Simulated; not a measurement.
# Ru2O6Sr2, PBE +U: a self-consistent calculation at fixed positions

Program: an electronic-structure code (development build), plane waves with its own PAW datasets. The cell is a known structure type with other elements put in, at an estimated volume. It was generated, and needn't be a real material.

## Input

Lengths are in Å, energies in eV and positions fractional. Keys for the starting density, mixing and convergence are left out.

```yaml
crystal:
  lattice:
    - [0.0, 3.98487244, 3.98487244]
    - [3.98487244, 0.0, 3.98487244]
    - [3.98487244, 3.98487244, 0.0]
  atoms:
    - { symbol: Ru, position: [0.0, 0.0, 0.0], spin: 4.0 }
    - { symbol: Ru, position: [0.5, 0.5, 0.5], spin: 4.0 }
    - { symbol: O, position: [0.75, 0.25, 0.25] }
    - { symbol: O, position: [0.25, 0.75, 0.75] }
    - { symbol: O, position: [0.25, 0.75, 0.25] }
    - { symbol: O, position: [0.75, 0.25, 0.75] }
    - { symbol: O, position: [0.25, 0.25, 0.75] }
    - { symbol: O, position: [0.75, 0.75, 0.25] }
    - { symbol: Sr, position: [0.25, 0.25, 0.25] }
    - { symbol: Sr, position: [0.75, 0.75, 0.75] }
kpoints:
  mp_grid: { grid: [4, 4, 4], shift: [0.0, 0.0, 0.0] }
magnetization:
  spin_polarized: true
scf:
  occupations: { method: fermi_dirac, width: 0.0347 }
hamiltonian:
  pseudopotentials: { kind: paw }
  xc: pbe
  hubbard:
    projectors: all-electron-ortho-atomic
    sites: [{ species: Ru, l: d, u_eff: 3.67 }]
basis:
  ecutwfc: 420
```

## Result

- Free energy: -22246.8595 eV per cell, -2224.6859 eV per atom (its zero depends on the PAW datasets)
- Energy extrapolated to zero smearing: -22246.8560 eV per cell
- Valence electrons: 88
- k-points at the start of the run: 36 (the crystal's symmetry wasn't imposed)
- Spin: collinear
- Total spin moment of the cell: about 4.0 μB

Electrons near each atom are the smooth valence density's integral over a sphere (radii in Å: Ru 1.40, O 0.95, Sr 1.40). The spheres may overlap, only waves up to 11 Å⁻¹ are summed, and the values aren't ionic charges. The spin moments are the program's own, from other spheres that don't overlap.

| Atom | Electrons | Spin moment, μB |
|---|---|---|
| Ru 1 | 15.66 | 1.03 |
| Ru 2 | 15.66 | 1.03 |
| O 3 | 5.70 | 0.18 |
| O 4 | 5.70 | 0.18 |
| O 5 | 5.70 | 0.19 |
| O 6 | 5.70 | 0.19 |
| O 7 | 5.70 | 0.19 |
| O 8 | 5.70 | 0.19 |
| Sr 9 | 8.01 | 0.01 |
| Sr 10 | 8.01 | 0.01 |

Long-wave Fourier components of the smooth valence density, as its integral over the cell times exp(-iG·r), in electrons:

| h k l | d, Å | Re | Im |
|---|---|---|---|
| 1 1 0 | 3.985 | 21.2 | 0.00 |
| 0 1 1 | 3.985 | 21.2 | 0.00 |
| 1 0 1 | 3.985 | 21.2 | 0.00 |
| 1 -1 0 | 2.818 | 17.8 | 0.00 |
| 0 1 -1 | 2.818 | 17.8 | 0.00 |
| 1 0 -1 | 2.818 | 17.8 | 0.00 |
| 1 2 1 | 2.818 | 17.8 | 0.00 |
| 2 1 1 | 2.818 | 17.8 | 0.00 |
| 1 1 2 | 2.818 | 17.8 | 0.00 |
| 1 2 0 | 2.403 | -0.04 | 0.00 |
| 1 -1 1 | 2.403 | 0.04 | 0.00 |
| 2 1 0 | 2.403 | -0.04 | 0.00 |
| 2 2 1 | 2.403 | -0.04 | 0.00 |
| 1 1 -1 | 2.403 | -0.04 | 0.00 |

This state isn't known to be the ground state.
